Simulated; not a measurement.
# NaPrTe2, r2SCAN: a self-consistent calculation at fixed positions

Program: an electronic-structure code (development build), plane waves with its own PAW datasets. The cell is a known structure type with other elements put in, then strained and with its atoms displaced. It was generated, and needn't be a real material.

## Input

Lengths are in Å, energies in eV and positions fractional. Keys for the starting density, mixing and convergence are left out.

```yaml
crystal:
  lattice:
    - [4.325141, 0.083574, 0.056429]
    - [-2.090193, 3.935052, -0.049603]
    - [-2.038043, 1.239884, 7.97795]
  atoms:
    - { symbol: Na, position: [0.985589, 0.958738, 0.989084] }
    - { symbol: Pr, position: [0.488683, 0.428231, 0.498733] }
    - { symbol: Te, position: [0.2913, 0.753796, 0.733971] }
    - { symbol: Te, position: [0.746817, 0.221263, 0.260802] }
kpoints:
  mp_grid: { grid: [5, 5, 3], shift: [0.0, 0.5, 0.0] }
magnetization:
  spin_polarized: false
scf:
  occupations: { method: methfessel_paxton, width: 0.0141 }
  lower_state_search: standard
hamiltonian:
  pseudopotentials: { kind: paw }
  xc: r2scan
basis:
  ecutwfc: 500
```

## Result

- Free energy: -22431.3145 eV per cell, -5607.8286 eV per atom (its zero depends on the PAW datasets)
- Energy extrapolated to zero smearing: -22431.3146 eV per cell
- Valence electrons: 54
- k-points at the start of the run: 38
- Spin: not polarised

Electrons near each atom are the smooth valence density's integral over a sphere (radii in Å: Na 1.40, Pr 1.40, Te 1.40). The spheres may overlap, only waves up to 11 Å⁻¹ are summed, and the values aren't ionic charges.

| Atom | Electrons |
|---|---|
| Na 1 | 8.17 |
| Pr 2 | 10.34 |
| Te 3 | 14.23 |
| Te 4 | 14.22 |

Long-wave Fourier components of the smooth valence density, as its integral over the cell times exp(-iG·r), in electrons:

| h k l | d, Å | Re | Im |
|---|---|---|---|
| 0 0 1 | 8.011 | -5.30 | 0.44 |
| 0 0 2 | 4.005 | -8.10 | 0.38 |
| 0 1 0 | 3.929 | 2.60 | -1.26 |
| 1 0 0 | 3.820 | -3.32 | 0.50 |
| 0 1 1 | 3.760 | -9.09 | 3.44 |
| 1 -1 -1 | 3.678 | 3.03 | 0.44 |
| 1 0 -1 | 3.655 | -7.12 | 3.54 |
| 1 -1 0 | 3.598 | -7.94 | 0.51 |
| 0 1 -1 | 3.333 | 32.7 | 5.28 |
| 1 0 1 | 3.273 | 33.2 | -0.52 |
| 1 -1 -2 | 3.135 | 30.5 | -8.66 |
| 0 1 2 | 3.046 | 2.39 | 0.12 |
| 1 -1 1 | 2.991 | 2.31 | 1.23 |
| 1 0 -2 | 2.984 | 6.74 | -1.50 |

A later search on this cell and these settings reached a state 4.7 meV per atom lower, so the state above isn't the ground state.
